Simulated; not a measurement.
# SnH5K2B6, PBE: a self-consistent calculation at fixed positions

Program: an electronic-structure code (development build), plane waves with its own PAW datasets. The cell is a crystal's, with a point defect. It was generated, and needn't be a real material.

## Input

Lengths are in Å, energies in eV and positions fractional. Keys for the starting density, mixing and convergence are left out.

```yaml
crystal:
  lattice:
    - [3.207132, 1.980355, 4.321114]
    - [-3.249492, 1.80571, 4.430761]
    - [-0.172426, -3.757185, 4.363165]
  atoms:
    - { symbol: Sn, position: [0.996751, 0.998397, 0.997687] }
    - { symbol: H, position: [0.244882, 0.354953, 0.795792] }
    - { symbol: H, position: [0.362685, 0.79897, 0.234309] }
    - { symbol: H, position: [0.759271, 0.643064, 0.205726] }
    - { symbol: H, position: [0.201765, 0.75872, 0.641571] }
    - { symbol: H, position: [0.642022, 0.208331, 0.763618] }
    - { symbol: K, position: [0.291972, 0.290936, 0.285726] }
    - { symbol: K, position: [0.709368, 0.707986, 0.714986] }
    - { symbol: B, position: [0.294917, 0.180183, 0.799058] }
    - { symbol: B, position: [0.796756, 0.296591, 0.180984] }
    - { symbol: B, position: [0.177826, 0.797934, 0.2987] }
    - { symbol: B, position: [0.701466, 0.825976, 0.203238] }
    - { symbol: B, position: [0.199686, 0.697115, 0.829971] }
    - { symbol: B, position: [0.818995, 0.210937, 0.703366] }
kpoints:
  mp_grid: { grid: [4, 4, 4], shift: [0.0, 0.0, 0.5] }
magnetization:
  spin_polarized: false
scf:
  occupations: { method: fermi_dirac }
  lower_state_search: "off"
hamiltonian:
  pseudopotentials: { kind: paw }
  xc: pbe
basis:
  ecutwfc: 420
```

## Result

- Free energy: -10088.3162 eV per cell, -720.5940 eV per atom (its zero depends on the PAW datasets)
- Energy extrapolated to zero smearing: -10088.2494 eV per cell
- Valence electrons: 55
- k-points at the start of the run: 32
- Spin: not polarised

Electrons near each atom are the smooth valence density's integral over a sphere (radii in Å: Sn 1.40, H 0.66, K 1.40, B 1.15). The spheres may overlap, only waves up to 11 Å⁻¹ are summed, and the values aren't ionic charges.

| Atom | Electrons |
|---|---|
| Sn 1 | 13.38 |
| H 2 | 1.03 |
| H 3 | 0.96 |
| H 4 | 0.99 |
| H 5 | 0.97 |
| H 6 | 1.00 |
| K 7 | 7.98 |
| K 8 | 7.97 |
| B 9 | 3.03 |
| B 10 | 2.32 |
| B 11 | 3.02 |
| B 12 | 3.03 |
| B 13 | 2.99 |
| B 14 | 3.10 |

Long-wave Fourier components of the smooth valence density, as its integral over the cell times exp(-iG·r), in electrons:

| h k l | d, Å | Re | Im |
|---|---|---|---|
| 1 0 0 | 5.202 | 8.90 | -0.55 |
| 0 0 1 | 5.173 | 10.3 | 0.77 |
| 0 1 0 | 5.107 | 8.93 | 0.81 |
| 0 1 1 | 4.374 | 4.26 | -0.32 |
| 1 1 1 | 4.370 | 14.6 | 1.10 |
| 1 1 0 | 4.289 | 2.77 | 0.63 |
| 1 0 1 | 4.138 | 2.74 | 0.92 |
| 1 0 -1 | 3.329 | 15.7 | 0.06 |
| 1 -1 0 | 3.224 | 15.3 | -0.26 |
| 0 1 -1 | 3.176 | 13.8 | -0.17 |
| 1 2 1 | 2.851 | 10.9 | -0.16 |
| 1 1 2 | 2.827 | 10.6 | -0.06 |
| 1 -1 -1 | 2.816 | 6.27 | 0.70 |
| 2 1 1 | 2.813 | 9.73 | 1.19 |

This state isn't known to be the ground state.
